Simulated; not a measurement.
# Rh4Sm2, PBE +U: a self-consistent calculation at fixed positions

Program: an electronic-structure code (development build), plane waves with its own PAW datasets. The cell matches entry 1522390 of the Crystallography Open Database, at 1.042 times its volume per atom.

## Input

Lengths are in Å, energies in eV and positions fractional. Keys for the starting density, mixing and convergence are left out.

```yaml
crystal:
  lattice:
    - [0.0, 3.80441267, 3.80441267]
    - [3.80441267, 0.0, 3.80441267]
    - [3.80441267, 3.80441267, 0.0]
  atoms:
    - { symbol: Rh, position: [0.625, 0.625, 0.625], spin: 1.0 }
    - { symbol: Rh, position: [0.125, 0.625, 0.625], spin: 1.0 }
    - { symbol: Rh, position: [0.625, 0.625, 0.125], spin: 1.0 }
    - { symbol: Rh, position: [0.625, 0.125, 0.625], spin: 1.0 }
    - { symbol: Sm, position: [0.0, 0.0, 0.0], spin: 5.0 }
    - { symbol: Sm, position: [0.25, 0.25, 0.25], spin: 5.0 }
kpoints:
  mp_grid: { grid: [4, 4, 4], shift: [0.0, 0.0, 0.0] }
magnetization:
  spin_polarized: true
scf:
  occupations: { method: fermi_dirac, width: 0.1359 }
hamiltonian:
  pseudopotentials: { kind: paw }
  xc: pbe
  hubbard: { projectors: atomic, sites: [{ species: Sm, l: f, u_eff: 6.11 }] }
basis:
  ecutwfc: 420
```

## Result

- Free energy: -42101.5437 eV per cell, -7016.9239 eV per atom (its zero depends on the PAW datasets)
- Energy extrapolated to zero smearing: -42101.3028 eV per cell
- Valence electrons: 100
- k-points at the start of the run: 36 (the crystal's symmetry wasn't imposed)
- Spin: collinear
- Total spin moment of the cell: about 10.5 μB

Electrons near each atom are the smooth valence density's integral over a sphere (radii in Å: Rh 1.40, Sm 1.40). The spheres may overlap, only waves up to 11 Å⁻¹ are summed, and the values aren't ionic charges. The spin moments are the program's own, from other spheres that don't overlap.

| Atom | Electrons | Spin moment, μB |
|---|---|---|
| Rh 1 | 16.33 | -0.14 |
| Rh 2 | 16.33 | -0.14 |
| Rh 3 | 16.33 | -0.14 |
| Rh 4 | 16.34 | -0.14 |
| Sm 5 | 13.78 | 5.38 |
| Sm 6 | 13.78 | 5.38 |

Long-wave Fourier components of the smooth valence density, as its integral over the cell times exp(-iG·r), in electrons:

| h k l | d, Å | Re | Im |
|---|---|---|---|
| 0 0 1 | 4.393 | -7.63 | 7.63 |
| 0 1 0 | 4.393 | -7.63 | 7.63 |
| 1 0 0 | 4.393 | -7.63 | 7.63 |
| 1 1 1 | 4.393 | -7.63 | -7.63 |
| 0 1 -1 | 2.690 | 15.3 | 0.00 |
| 1 0 -1 | 2.690 | 15.3 | 0.00 |
| 1 1 2 | 2.690 | 15.3 | 0.00 |
| 1 -1 0 | 2.690 | 15.3 | 0.00 |
| 1 2 1 | 2.690 | 15.3 | 0.00 |
| 2 1 1 | 2.690 | 15.3 | 0.00 |
| 0 1 2 | 2.294 | 17.8 | 17.8 |
| 0 2 1 | 2.294 | 17.8 | 17.8 |
| 1 0 2 | 2.294 | 17.8 | 17.8 |
| 1 1 -1 | 2.294 | 17.8 | -17.8 |

This state isn't known to be the ground state. An open f shell has many self-consistent states, and a run often ends in a higher one.
